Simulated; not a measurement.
# TiCs2Cl6, r2SCANh: a self-consistent calculation at fixed positions

Program: an electronic-structure code (development build), plane waves with its own PAW datasets. The cell is strained, with displaced atoms. It was generated, and needn't be a real material.

## Input

Lengths are in Å, energies in eV and positions fractional. Keys for the starting density, mixing and convergence are left out.

```yaml
crystal:
  lattice:
    - [-0.030411, 5.028207, 5.053584]
    - [4.804078, 0.012194, 5.010979]
    - [4.848344, 5.029868, -0.032072]
  atoms:
    - { symbol: Ti, position: [0.987754, 0.008232, 0.991199] }
    - { symbol: Cs, position: [0.236264, 0.25297, 0.2616] }
    - { symbol: Cs, position: [0.724322, 0.743349, 0.747645] }
    - { symbol: Cl, position: [0.76167, 0.214874, 0.211674] }
    - { symbol: Cl, position: [0.214812, 0.762198, 0.22336] }
    - { symbol: Cl, position: [0.213757, 0.75624, 0.804561] }
    - { symbol: Cl, position: [0.789301, 0.233495, 0.756644] }
    - { symbol: Cl, position: [0.256488, 0.230803, 0.733951] }
    - { symbol: Cl, position: [0.751023, 0.782969, 0.215683] }
kpoints:
  mp_grid: { grid: [2, 2, 2], shift: [0, 0, 0] }
magnetization:
  spin_polarized: false
scf:
  occupations: { method: gaussian, width: 0.0311 }
hamiltonian:
  pseudopotentials: { kind: paw }
  xc: r2scanh
basis:
  ecutwfc: 500
```

## Result

The hybrid ran on the mesh above. Its free energy and density were then corrected to a 3×3×3 mesh, by adding the change that an r2SCAN run showed between the two meshes.

- Free energy: -20394.5571 eV per cell, -2266.0619 eV per atom (its zero depends on the PAW datasets)
- Valence electrons: 72
- k-points at the start of the run: 8
- Spin: not polarised

Electrons near each atom are the smooth valence density's integral over a sphere (radii in Å: Ti 1.40, Cs 1.40, Cl 1.28). The spheres may overlap, only waves up to 11 Å⁻¹ are summed, and the values aren't ionic charges.

| Atom | Electrons |
|---|---|
| Ti 1 | 11.66 |
| Cs 2 | 6.70 |
| Cs 3 | 6.70 |
| Cl 4 | 6.40 |
| Cl 5 | 6.31 |
| Cl 6 | 6.37 |
| Cl 7 | 6.35 |
| Cl 8 | 6.26 |
| Cl 9 | 6.29 |

Long-wave Fourier components of the smooth valence density, as the integral over the cell of the density times exp(-iG·r), in electrons:

| h k l | d, Å | Re | Im |
|---|---|---|---|
| 0 0 1 | 5.768 | 14.7 | 0.59 |
| 1 0 0 | 5.764 | 13.8 | 0.70 |
| 1 1 1 | 5.717 | 18.4 | 1.56 |
| 0 1 0 | 5.698 | 14.0 | -0.39 |
| 1 1 0 | 5.048 | 8.83 | 1.27 |
| 1 0 1 | 5.023 | 9.37 | 1.42 |
| 0 1 1 | 4.841 | 9.91 | 1.91 |
| 2 1 1 | 3.564 | 7.75 | 3.77 |
| 0 1 -1 | 3.557 | 7.59 | 2.78 |
| 1 0 -1 | 3.521 | 8.12 | 1.34 |
| 1 1 2 | 3.491 | 8.77 | 2.31 |
| 1 -1 0 | 3.481 | 7.76 | 2.37 |
| 1 2 1 | 3.468 | 8.05 | -0.20 |
| 2 1 0 | 3.045 | 10.7 | 1.28 |

This state isn't known to be the ground state.
